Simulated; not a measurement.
# TiCs2O6, a composed functional: a self-consistent calculation at fixed positions

Program: an electronic-structure code (development build), plane waves with its own PAW datasets. The cell is a known structure type with other elements put in, then strained and with its atoms displaced. It was generated, and needn't be a real material.

## Input

Lengths are in Å, energies in eV and positions fractional. Keys for the starting density, mixing and convergence are left out.

```yaml
crystal:
  lattice:
    - [0.024889, 4.089966, 4.060005]
    - [4.209909, -0.077666, 4.16256]
    - [4.269438, 4.25205, -0.137195]
  atoms:
    - { symbol: Ti, position: [0.986703, 0.994832, 0.988872] }
    - { symbol: Cs, position: [0.265765, 0.267916, 0.244279] }
    - { symbol: Cs, position: [0.735627, 0.741613, 0.757813] }
    - { symbol: O, position: [0.806767, 0.208539, 0.223892] }
    - { symbol: O, position: [0.240701, 0.774625, 0.252632] }
    - { symbol: O, position: [0.297376, 0.754275, 0.711156] }
    - { symbol: O, position: [0.760409, 0.224453, 0.773915] }
    - { symbol: O, position: [0.257968, 0.198933, 0.773005] }
    - { symbol: O, position: [0.795217, 0.745813, 0.19801] }
kpoints:
  mp_grid: { grid: [4, 4, 4], shift: [0.0, 0.5, 0.5] }
magnetization:
  spin_polarized: false
scf:
  occupations: { method: gaussian, width: 0.188 }
  lower_state_search: "off"
hamiltonian:
  pseudopotentials: { kind: paw }
  xc: { exchange: slater, correlation: lyp }
basis:
  ecutwfc: 420
```

## Result

- Free energy: -16581.1481 eV per cell, -1842.3498 eV per atom (its zero depends on the PAW datasets)
- Energy extrapolated to zero smearing: -16580.9784 eV per cell
- Valence electrons: 66
- k-points at the start of the run: 32
- Spin: not polarised

Electrons near each atom are the smooth valence density's integral over a sphere (radii in Å: Ti 1.40, Cs 1.40, O 0.95). The spheres may overlap, only waves up to 11 Å⁻¹ are summed, and the values aren't ionic charges.

| Atom | Electrons |
|---|---|
| Ti 1 | 12.05 |
| Cs 2 | 6.66 |
| Cs 3 | 6.65 |
| O 4 | 5.35 |
| O 5 | 5.23 |
| O 6 | 5.24 |
| O 7 | 5.40 |
| O 8 | 5.31 |
| O 9 | 5.41 |

Long-wave Fourier components of the smooth valence density, as its integral over the cell times exp(-iG·r), in electrons:

| h k l | d, Å | Re | Im |
|---|---|---|---|
| 0 0 1 | 4.994 | 12.7 | 0.73 |
| 0 1 0 | 4.902 | 13.2 | 0.74 |
| 1 1 1 | 4.780 | 11.4 | 1.80 |
| 1 0 0 | 4.743 | 10.4 | 0.57 |
| 0 1 1 | 4.226 | 9.37 | -0.10 |
| 1 0 1 | 4.204 | 9.11 | 0.32 |
| 1 1 0 | 4.175 | 9.36 | -0.83 |
| 0 1 -1 | 3.050 | 5.27 | -2.57 |
| 1 1 2 | 3.010 | 4.28 | 2.90 |
| 1 0 -1 | 2.981 | 6.29 | 7.26 |
| 1 2 1 | 2.959 | 4.47 | -2.74 |
| 1 -1 0 | 2.952 | 4.93 | 1.34 |
| 2 1 1 | 2.881 | 3.24 | 0.17 |
| 1 0 2 | 2.591 | 6.55 | 1.50 |

This state isn't known to be the ground state.
